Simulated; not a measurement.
# Li2Ru2Sn8, r2SCAN: a self-consistent calculation at fixed positions

Program: an electronic-structure code (development build), plane waves with its own PAW datasets. The cell is a known structure type with other elements put in, at an estimated volume. It was generated, and needn't be a real material.

## Input

Lengths are in Å, energies in eV and positions fractional. Keys for the starting density, mixing and convergence are left out.

```yaml
crystal:
  lattice:
    - [0.0, 6.59037, 0.0]
    - [6.59037, 0.0, 0.0]
    - [3.295185, 3.295185, -5.684648]
  atoms:
    - { symbol: Li, position: [0.0, 0.0, 0.0] }
    - { symbol: Li, position: [0.5, 0.5, 0.0] }
    - { symbol: Ru, position: [0.25, 0.25, 0.5] }
    - { symbol: Ru, position: [0.75, 0.75, 0.5] }
    - { symbol: Sn, position: [0.70492, 0.52566, 0.26942] }
    - { symbol: Sn, position: [0.52566, 0.02566, 0.26942] }
    - { symbol: Sn, position: [0.02566, 0.20492, 0.26942] }
    - { symbol: Sn, position: [0.20492, 0.70492, 0.26942] }
    - { symbol: Sn, position: [0.79508, 0.29508, 0.73058] }
    - { symbol: Sn, position: [0.97434, 0.79508, 0.73058] }
    - { symbol: Sn, position: [0.47434, 0.97434, 0.73058] }
    - { symbol: Sn, position: [0.29508, 0.47434, 0.73058] }
kpoints:
  mp_grid: { grid: [3, 3, 3], shift: [0.0, 0.0, 0.0] }
magnetization:
  spin_polarized: false
scf:
  occupations: { method: fermi_dirac }
  lower_state_search: "off"
hamiltonian:
  pseudopotentials: { kind: paw }
  xc: r2scan
basis:
  ecutwfc: 500
```

## Result

- Free energy: -60503.5313 eV per cell, -5041.9609 eV per atom (its zero depends on the PAW datasets)
- Energy extrapolated to zero smearing: -60503.4538 eV per cell
- Valence electrons: 150
- k-points at the start of the run: 6
- Spin: not polarised

Electrons near each atom are the smooth valence density's integral over a sphere (radii in Å: Li 1.40, Ru 1.40, Sn 1.40). The spheres may overlap, only waves up to 11 Å⁻¹ are summed, and the values aren't ionic charges.

| Atom | Electrons |
|---|---|
| Li 1 | 2.85 |
| Li 2 | 2.85 |
| Ru 3 | 15.21 |
| Ru 4 | 15.21 |
| Sn 5 | 12.28 |
| Sn 6 | 12.28 |
| Sn 7 | 12.28 |
| Sn 8 | 12.28 |
| Sn 9 | 12.28 |
| Sn 10 | 12.28 |
| Sn 11 | 12.28 |
| Sn 12 | 12.28 |

Long-wave Fourier components of the smooth valence density, as its integral over the cell times exp(-iG·r), in electrons:

| h k l | d, Å | Re | Im |
|---|---|---|---|
| 0 0 1 | 5.685 | -34.1 | 0.00 |
| 1 1 1 | 4.660 | 5.73 | 0.00 |
| 1 -1 0 | 4.660 | 5.73 | 0.00 |
| 1 1 0 | 3.604 | -15.8 | 0.00 |
| 1 1 2 | 3.604 | -15.8 | 0.00 |
| 1 -1 1 | 3.604 | -15.8 | 0.00 |
| 1 -1 -1 | 3.604 | -15.8 | 0.00 |
| 0 2 1 | 3.295 | -5.15 | 0.00 |
| 2 0 1 | 3.295 | -5.15 | 0.00 |
| 1 2 1 | 2.853 | 31.6 | 0.00 |
| 2 1 1 | 2.853 | -31.6 | 0.00 |
| 1 2 2 | 2.853 | 31.6 | 0.00 |
| 1 -2 0 | 2.853 | -31.6 | 0.00 |
| 1 -2 -1 | 2.853 | -31.6 | 0.00 |

This state isn't known to be the ground state.
